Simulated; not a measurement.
# Ce2Si2O8, a composed functional: a self-consistent calculation at fixed positions

Program: an electronic-structure code (development build), plane waves with its own PAW datasets. The cell is a slab in vacuum. It was generated, and needn't be a real material.

## Input

Lengths are in Å, energies in eV and positions fractional. Keys for the starting density, mixing and convergence are left out.

```yaml
crystal:
  lattice:
    - [5.796078, 0.0, 0.0]
    - [-1.659335, 5.576604, 0.0]
    - [0.0, 0.0, 17.753492]
  atoms:
    - { symbol: Ce, position: [0.494357, 0.496407, 0.152337] }
    - { symbol: Ce, position: [0.116719, 0.888426, 0.221627] }
    - { symbol: Si, position: [0.274484, 0.7203, 0.013209] }
    - { symbol: Si, position: [0.88822, 0.110732, 0.08372] }
    - { symbol: O, position: [0.356095, 0.641649, 0.262726] }
    - { symbol: O, position: [0.827017, 0.537159, 0.241083] }
    - { symbol: O, position: [0.703951, 0.295771, 0.08351] }
    - { symbol: O, position: [0.463616, 0.180855, 0.240694] }
    - { symbol: O, position: [0.256901, 0.743613, 0.111585] }
    - { symbol: O, position: [0.145592, 0.220748, 0.128997] }
    - { symbol: O, position: [0.451186, 0.542176, 0.013083] }
    - { symbol: O, position: [0.788019, 0.86201, 0.131182] }
kpoints:
  mp_grid: { grid: [3, 3, 1], shift: [0.5, 0.5, 0.0] }
magnetization:
  spin_polarized: false
scf:
  occupations: { method: fermi_dirac }
  lower_state_search: standard
hamiltonian:
  pseudopotentials: { kind: paw }
  xc: { exchange: r2scan, correlation: pbe }
basis:
  ecutwfc: 500
```

## Result

- Free energy: -19007.0144 eV per cell, -1583.9179 eV per atom (its zero depends on the PAW datasets)
- Energy extrapolated to zero smearing: -19006.8763 eV per cell
- Valence electrons: 80
- k-points at the start of the run: 5
- Spin: not polarised

Electrons near each atom are the smooth valence density's integral over a sphere (radii in Å: Ce 1.40, Si 1.40, O 0.95). The spheres may overlap, only waves up to 11 Å⁻¹ are summed, and the values aren't ionic charges.

| Atom | Electrons |
|---|---|
| Ce 1 | 9.27 |
| Ce 2 | 9.24 |
| Si 3 | 4.30 |
| Si 4 | 5.43 |
| O 5 | 5.45 |
| O 6 | 5.46 |
| O 7 | 5.70 |
| O 8 | 5.48 |
| O 9 | 5.76 |
| O 10 | 5.84 |
| O 11 | 5.70 |
| O 12 | 5.83 |

Long-wave Fourier components of the smooth valence density, as its integral over the cell times exp(-iG·r), in electrons:

| h k l | d, Å | Re | Im |
|---|---|---|---|
| 0 0 1 | 17.753 | 39.8 | -57.0 |
| 0 0 2 | 8.877 | -16.9 | -40.8 |
| 0 0 3 | 5.918 | -17.3 | -0.50 |
| 0 1 0 | 5.577 | -10.2 | 7.26 |
| 1 0 0 | 5.555 | -9.90 | -8.56 |
| 0 1 1 | 5.320 | -1.00 | 6.04 |
| 0 1 -1 | 5.320 | -11.5 | -2.83 |
| 1 0 1 | 5.302 | -12.2 | 1.85 |
| 1 0 -1 | 5.302 | -0.02 | -6.68 |
| 0 1 2 | 4.722 | -2.94 | -2.60 |
| 0 1 -2 | 4.722 | -2.02 | -5.28 |
| 1 0 2 | 4.709 | -2.76 | 5.26 |
| 1 0 -2 | 4.709 | -2.12 | 2.59 |
| 1 -1 0 | 4.655 | 7.37 | -4.83 |

This state isn't known to be the ground state.
